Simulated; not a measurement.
# CdNSc3, r2SCAN: a self-consistent calculation at fixed positions

Program: an electronic-structure code (development build), plane waves with its own PAW datasets. The cell is a known structure type with other elements put in, at an estimated volume, with no exact symmetry. It was generated, and needn't be a real material.

## Input

Lengths are in Å, energies in eV and positions fractional. Keys for the starting density, mixing and convergence are left out.

```yaml
crystal:
  lattice:
    - [4.37207941, -0.001854, -0.01050362]
    - [-0.001854, 4.52922957, 0.0634683]
    - [-0.01050362, 0.0634683, 4.55686169]
  atoms:
    - { symbol: Cd, position: [0.996284, 0.986246, 0.001983] }
    - { symbol: "N", position: [0.480656, 0.476201, 0.517426] }
    - { symbol: Sc, position: [0.497479, 0.478669, 0.005722] }
    - { symbol: Sc, position: [0.995545, 0.493977, 0.500425] }
    - { symbol: Sc, position: [0.52754, 0.982475, 0.535176] }
kpoints:
  mp_grid: { grid: [4, 4, 4], shift: [0.0, 0.5, 0.0] }
magnetization:
  spin_polarized: false
scf:
  occupations: { method: gaussian, width: 0.0135 }
  lower_state_search: "off"
hamiltonian:
  pseudopotentials: { kind: paw }
  xc: r2scan
basis:
  ecutwfc: 500
```

## Result

- Free energy: -15080.1679 eV per cell, -3016.0336 eV per atom (its zero depends on the PAW datasets)
- Energy extrapolated to zero smearing: -15080.1679 eV per cell
- Valence electrons: 58
- k-points at the start of the run: 32
- Spin: not polarised

Electrons near each atom are the smooth valence density's integral over a sphere (radii in Å: Cd 1.40, N 1.02, Sc 1.40). The spheres may overlap, only waves up to 11 Å⁻¹ are summed, and the values aren't ionic charges.

| Atom | Electrons |
|---|---|
| Cd 1 | 18.94 |
| N 2 | 4.95 |
| Sc 3 | 9.57 |
| Sc 4 | 9.67 |
| Sc 5 | 9.58 |

Long-wave Fourier components of the smooth valence density, as its integral over the cell times exp(-iG·r), in electrons:

| h k l | d, Å | Re | Im |
|---|---|---|---|
| 0 0 1 | 4.556 | 4.33 | 1.82 |
| 0 1 0 | 4.528 | 4.13 | 0.29 |
| 1 0 0 | 4.372 | 4.25 | 1.37 |
| 0 1 1 | 3.257 | 11.3 | 1.51 |
| 0 1 -1 | 3.167 | 11.3 | -0.63 |
| 1 0 -1 | 3.162 | 10.9 | 1.13 |
| 1 0 1 | 3.147 | 10.5 | -2.30 |
| 1 -1 0 | 3.146 | 11.2 | 0.15 |
| 1 1 0 | 3.144 | 10.7 | 3.44 |
| 1 -1 -1 | 2.617 | 25.6 | -1.71 |
| 1 1 1 | 2.607 | 25.2 | 0.10 |
| 1 1 -1 | 2.568 | 25.1 | 2.54 |
| 1 -1 1 | 2.562 | 24.3 | -3.99 |
| 0 0 2 | 2.278 | 27.1 | -3.26 |

This state isn't known to be the ground state.
